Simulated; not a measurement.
# Yb4Cd2Sb4, PBE +U: a self-consistent calculation at fixed positions

Program: an electronic-structure code (development build), plane waves with its own PAW datasets. The cell matches entry 4109270 of the Crystallography Open Database, at 1.040 times its volume per atom.

## Input

Lengths are in Å, energies in eV and positions fractional. Keys for the starting density, mixing and convergence are left out.

```yaml
crystal:
  lattice:
    - [2.33922103, 8.82222241, 0.0]
    - [2.33922103, -8.82222241, 0.0]
    - [0.0, 0.0, -7.27131846]
  atoms:
    - { symbol: Yb, position: [0.30247, 0.69753, 0.47018] }
    - { symbol: Yb, position: [0.69753, 0.30247, 0.97018] }
    - { symbol: Yb, position: [0.47879, 0.52121, 0.77876] }
    - { symbol: Yb, position: [0.52121, 0.47879, 0.27876] }
    - { symbol: Cd, position: [0.09896, 0.90104, 0.60448] }
    - { symbol: Cd, position: [0.90104, 0.09896, 0.10448] }
    - { symbol: Sb, position: [0.06721, 0.93279, 0.0] }
    - { symbol: Sb, position: [0.93279, 0.06721, 0.5] }
    - { symbol: Sb, position: [0.32152, 0.67848, 0.98907] }
    - { symbol: Sb, position: [0.67848, 0.32152, 0.48907] }
kpoints:
  mp_grid: { grid: [4, 4, 3], shift: [0.0, 0.0, 0.0] }
magnetization:
  spin_polarized: true
scf:
  occupations: { method: fermi_dirac, width: 0.0502 }
hamiltonian:
  pseudopotentials: { kind: paw }
  xc: pbe
  hubbard:
    projectors: atomic
    sites: [{ species: Yb, l: f, u: 6.26, j: 0.42 }]
basis:
  ecutwfc: 420
```

## Result

- Free energy: -97633.2158 eV per cell, -9763.3216 eV per atom (its zero depends on the PAW datasets)
- Energy extrapolated to zero smearing: -97633.2129 eV per cell
- Valence electrons: 196
- k-points at the start of the run: 14
- Spin: collinear, with every site's spin moment under 0.01 μB

Electrons near each atom are the smooth valence density's integral over a sphere (radii in Å: Yb 1.40, Cd 1.40, Sb 1.40). The spheres may overlap, only waves up to 11 Å⁻¹ are summed, and the values aren't ionic charges.

| Atom | Electrons |
|---|---|
| Yb 1 | 22.03 |
| Yb 2 | 22.03 |
| Yb 3 | 22.11 |
| Yb 4 | 22.11 |
| Cd 5 | 18.76 |
| Cd 6 | 18.76 |
| Sb 7 | 13.22 |
| Sb 8 | 13.22 |
| Sb 9 | 13.20 |
| Sb 10 | 13.20 |

Long-wave Fourier components of the smooth valence density, as its integral over the cell times exp(-iG·r), in electrons:

| h k l | d, Å | Re | Im |
|---|---|---|---|
| 1 -1 0 | 8.822 | 21.3 | 0.00 |
| 1 -1 1 | 5.611 | 12.8 | 3.88 |
| 1 -1 -1 | 5.611 | -12.8 | 3.88 |
| 0 1 0 | 4.522 | -14.1 | 0.00 |
| 1 0 0 | 4.522 | -14.1 | 0.00 |
| 2 -2 0 | 4.411 | 9.76 | 0.00 |
| 0 1 1 | 3.840 | -10.6 | -20.0 |
| 0 1 -1 | 3.840 | 10.6 | -20.0 |
| 1 0 1 | 3.840 | 10.6 | 20.0 |
| 1 0 -1 | 3.840 | -10.6 | 20.0 |
| 2 -2 1 | 3.771 | -12.4 | 11.8 |
| 2 -2 -1 | 3.771 | 12.4 | 11.8 |
| 1 -2 0 | 3.661 | 14.5 | 0.00 |
| 2 -1 0 | 3.661 | 14.5 | 0.00 |

This state isn't known to be the ground state.
